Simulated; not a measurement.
# Ba2O6Zn3, a composed functional: a self-consistent calculation at fixed positions

Program: an electronic-structure code (development build), plane waves with its own PAW datasets. The cell is a crystal's, with a point defect. It was generated, and needn't be a real material.

## Input

Lengths are in Å, energies in eV and positions fractional. Keys for the starting density, mixing and convergence are left out.

```yaml
crystal:
  lattice:
    - [5.80872, -0.113239, 0.033185]
    - [-3.002428, 5.24722, -0.009251]
    - [0.037966, 0.009699, 6.889778]
  atoms:
    - { symbol: Ba, position: [0.322597, 0.990601, 0.336488] }
    - { symbol: Ba, position: [0.679609, 0.677721, 0.010922] }
    - { symbol: O, position: [0.693543, 0.101588, 0.059133] }
    - { symbol: O, position: [0.89784, 0.566305, 0.403597] }
    - { symbol: O, position: [0.392176, 0.287362, 0.695194] }
    - { symbol: O, position: [0.106919, 0.673412, 0.920634] }
    - { symbol: O, position: [0.550705, 0.861093, 0.626607] }
    - { symbol: O, position: [0.248868, 0.368592, 0.311332] }
    - { symbol: Zn, position: [0.444236, 0.006914, 0.817867] }
    - { symbol: Zn, position: [0.978588, 0.421873, 0.150234] }
    - { symbol: Zn, position: [0.553712, 0.590358, 0.487529] }
kpoints:
  mp_grid: { grid: [4, 4, 3], shift: [0.5, 0.0, 0.0] }
magnetization:
  spin_polarized: false
scf:
  occupations: { method: methfessel_paxton, width: 0.0346 }
  lower_state_search: "off"
hamiltonian:
  pseudopotentials: { kind: paw }
  xc: { exchange: { pbe: 0.58, b88: 0.42 }, correlation: pbe }
basis:
  ecutwfc: 420
```

## Result

- Free energy: -25295.1874 eV per cell, -2299.5625 eV per atom (its zero depends on the PAW datasets)
- Energy extrapolated to zero smearing: -25295.1875 eV per cell
- Valence electrons: 92
- k-points at the start of the run: 24
- Spin: not polarised

Electrons near each atom are the smooth valence density's integral over a sphere (radii in Å: Ba 1.40, O 0.95, Zn 1.40). The spheres may overlap, only waves up to 11 Å⁻¹ are summed, and the values aren't ionic charges.

| Atom | Electrons |
|---|---|
| Ba 1 | 7.42 |
| Ba 2 | 7.39 |
| O 3 | 5.62 |
| O 4 | 5.49 |
| O 5 | 5.46 |
| O 6 | 5.52 |
| O 7 | 5.60 |
| O 8 | 5.55 |
| Zn 9 | 11.64 |
| Zn 10 | 11.63 |
| Zn 11 | 11.55 |

Long-wave Fourier components of the smooth valence density, as its integral over the cell times exp(-iG·r), in electrons:

| h k l | d, Å | Re | Im |
|---|---|---|---|
| 0 0 1 | 6.889 | 1.23 | -5.30 |
| 0 1 0 | 5.188 | -8.58 | 5.08 |
| 1 -1 0 | 5.151 | -12.1 | -2.24 |
| 1 0 0 | 4.985 | -17.2 | -0.96 |
| 0 1 1 | 4.151 | 1.00 | 12.9 |
| 1 -1 1 | 4.142 | -14.8 | 1.63 |
| 0 1 -1 | 4.138 | 13.1 | -19.8 |
| 1 -1 -1 | 4.109 | -23.7 | 1.38 |
| 1 0 1 | 4.061 | 15.7 | -15.4 |
| 1 0 -1 | 4.017 | 10.2 | 24.5 |
| 0 0 2 | 3.445 | 3.01 | 3.58 |
| 1 -2 0 | 3.023 | -15.8 | -4.65 |
| 1 1 0 | 2.922 | -24.0 | -7.17 |
| 2 -1 0 | 2.903 | -19.1 | -1.39 |

This state isn't known to be the ground state.
